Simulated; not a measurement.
# VF5Cs2Tl, r2SCAN: a self-consistent calculation at fixed positions

Program: an electronic-structure code (development build), plane waves with its own PAW datasets. The cell is a crystal's, with a point defect. It was generated, and needn't be a real material.

## Input

Lengths are in Å, energies in eV and positions fractional. Keys for the starting density, mixing and convergence are left out.

```yaml
crystal:
  lattice:
    - [-0.006956, 4.430126, 4.560953]
    - [4.420094, 0.015706, 4.538291]
    - [4.466636, 4.454006, -0.030837]
  atoms:
    - { symbol: V, position: [0.98548, 0.019962, 0.991011], spin: 2.0 }
    - { symbol: F, position: [0.794151, 0.225398, 0.218784], spin: 0.0 }
    - { symbol: F, position: [0.204197, 0.791009, 0.791377], spin: 0.0 }
    - { symbol: F, position: [0.795443, 0.201567, 0.802318], spin: 0.0 }
    - { symbol: F, position: [0.216214, 0.220259, 0.777402], spin: 0.0 }
    - { symbol: F, position: [0.806047, 0.769128, 0.23089], spin: 0.0 }
    - { symbol: Cs, position: [0.244373, 0.245724, 0.229846], spin: 0.0 }
    - { symbol: Cs, position: [0.737195, 0.774721, 0.733273], spin: 0.0 }
    - { symbol: Tl, position: [0.492324, 0.513177, 0.494197], spin: 0.0 }
kpoints:
  mp_grid: { grid: [4, 4, 4], shift: [0.5, 0.0, 0.0] }
magnetization:
  spin_polarized: true
scf:
  occupations: { method: fermi_dirac, width: 0.0776 }
hamiltonian:
  pseudopotentials: { kind: paw }
  xc: r2scan
total_charge: 1
basis:
  ecutwfc: 500
```

## Result

- Free energy: -29813.1210 eV per cell, -3312.5690 eV per atom (its zero depends on the PAW datasets)
- Energy extrapolated to zero smearing: -29813.1206 eV per cell
- Valence electrons: 78
- k-points at the start of the run: 32
- Spin: collinear
- Total spin moment of the cell: about 2.0 μB

Electrons near each atom are the smooth valence density's integral over a sphere (radii in Å: V 1.40, F 0.96, Cs 1.40, Tl 1.40). The spheres may overlap, only waves up to 11 Å⁻¹ are summed, and the values aren't ionic charges. The spin moments are the program's own, from other spheres that don't overlap.

| Atom | Electrons | Spin moment, μB |
|---|---|---|
| V 1 | 13.32 | 1.32 |
| F 2 | 6.74 | 0.01 |
| F 3 | 6.74 | 0.01 |
| F 4 | 6.82 | 0.03 |
| F 5 | 6.73 | 0.01 |
| F 6 | 6.72 | 0.01 |
| Cs 7 | 6.66 | 0.00 |
| Cs 8 | 6.66 | 0.00 |
| Tl 9 | 11.13 | 0.00 |

Long-wave Fourier components of the smooth valence density, as its integral over the cell times exp(-iG·r), in electrons:

| h k l | d, Å | Re | Im |
|---|---|---|---|
| 0 0 1 | 5.213 | 7.59 | 6.35 |
| 1 0 0 | 5.175 | 9.35 | 6.54 |
| 1 1 1 | 5.166 | 7.27 | 6.01 |
| 0 1 0 | 5.141 | 8.18 | -6.89 |
| 1 1 0 | 4.565 | 16.3 | -0.65 |
| 0 1 1 | 4.447 | 16.5 | -0.76 |
| 1 0 1 | 4.434 | 29.3 | 2.71 |
| 1 0 -1 | 3.204 | 7.90 | 0.33 |
| 0 1 -1 | 3.183 | 18.3 | -7.97 |
| 2 1 1 | 3.178 | 19.5 | 6.19 |
| 1 2 1 | 3.166 | 7.06 | 0.48 |
| 1 1 2 | 3.154 | 18.4 | 6.07 |
| 1 -1 0 | 3.126 | 18.4 | 5.08 |
| 1 1 -1 | 2.751 | 0.75 | -5.21 |

This state isn't known to be the ground state.
